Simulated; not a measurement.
# K2Y2S2, PBE: a self-consistent calculation at fixed positions

Program: an electronic-structure code (development build), plane waves with its own PAW datasets. The cell is a known structure type with other elements put in, at an estimated volume. It was generated, and needn't be a real material.

## Input

Lengths are in Å, energies in eV and positions fractional. Keys for the starting density, mixing and convergence are left out.

```yaml
crystal:
  lattice:
    - [2.843695, 4.92542, 0.0]
    - [-2.843695, 4.92542, 0.0]
    - [0.0, 0.0, 9.340486]
  atoms:
    - { symbol: K, position: [0.0, 0.0, 0.0] }
    - { symbol: K, position: [0.0, 0.0, 0.5] }
    - { symbol: "Y", position: [0.6667, 0.6666, 0.25] }
    - { symbol: "Y", position: [0.3334, 0.3333, 0.75] }
    - { symbol: S, position: [0.3333, 0.3334, 0.25] }
    - { symbol: S, position: [0.6666, 0.6667, 0.75] }
kpoints:
  mp_grid: { grid: [4, 4, 2], shift: [0.0, 0.0, 0.0] }
magnetization:
  spin_polarized: false
scf:
  occupations: { method: fermi_dirac, width: 0.1468 }
  lower_state_search: "off"
hamiltonian:
  pseudopotentials: { kind: paw }
  xc: pbe
basis:
  ecutwfc: 420
```

## Result

- Free energy: -12577.4928 eV per cell, -2096.2488 eV per atom (its zero depends on the PAW datasets)
- Energy extrapolated to zero smearing: -12577.1882 eV per cell
- Valence electrons: 52
- k-points at the start of the run: 14
- Spin: not polarised

Electrons near each atom are the smooth valence density's integral over a sphere (radii in Å: K 1.40, Y 1.40, S 1.32). The spheres may overlap, only waves up to 11 Å⁻¹ are summed, and the values aren't ionic charges.

| Atom | Electrons |
|---|---|
| K 1 | 7.81 |
| K 2 | 7.81 |
| Y 3 | 8.64 |
| Y 4 | 8.64 |
| S 5 | 5.05 |
| S 6 | 5.05 |

Long-wave Fourier components of the smooth valence density, as its integral over the cell times exp(-iG·r), in electrons:

| h k l | d, Å | Re | Im |
|---|---|---|---|
| 0 1 0 | 4.925 | 1.33 | 0.00 |
| 1 0 0 | 4.925 | 1.33 | 0.00 |
| 1 1 0 | 4.925 | 1.33 | 0.00 |
| 0 0 2 | 4.670 | -10.3 | 0.00 |
| 0 1 1 | 4.357 | 5.07 | 0.01 |
| 0 1 -1 | 4.357 | -5.07 | -0.01 |
| 1 0 1 | 4.357 | 5.07 | -0.01 |
| 1 0 -1 | 4.357 | -5.07 | 0.01 |
| 1 1 1 | 4.357 | -5.07 | 0.00 |
| 1 1 -1 | 4.357 | 5.07 | 0.00 |
| 0 1 2 | 3.389 | 20.1 | 0.00 |
| 0 1 -2 | 3.389 | 20.1 | 0.00 |
| 1 0 2 | 3.389 | 20.1 | 0.00 |
| 1 0 -2 | 3.389 | 20.1 | 0.00 |

This state isn't known to be the ground state.
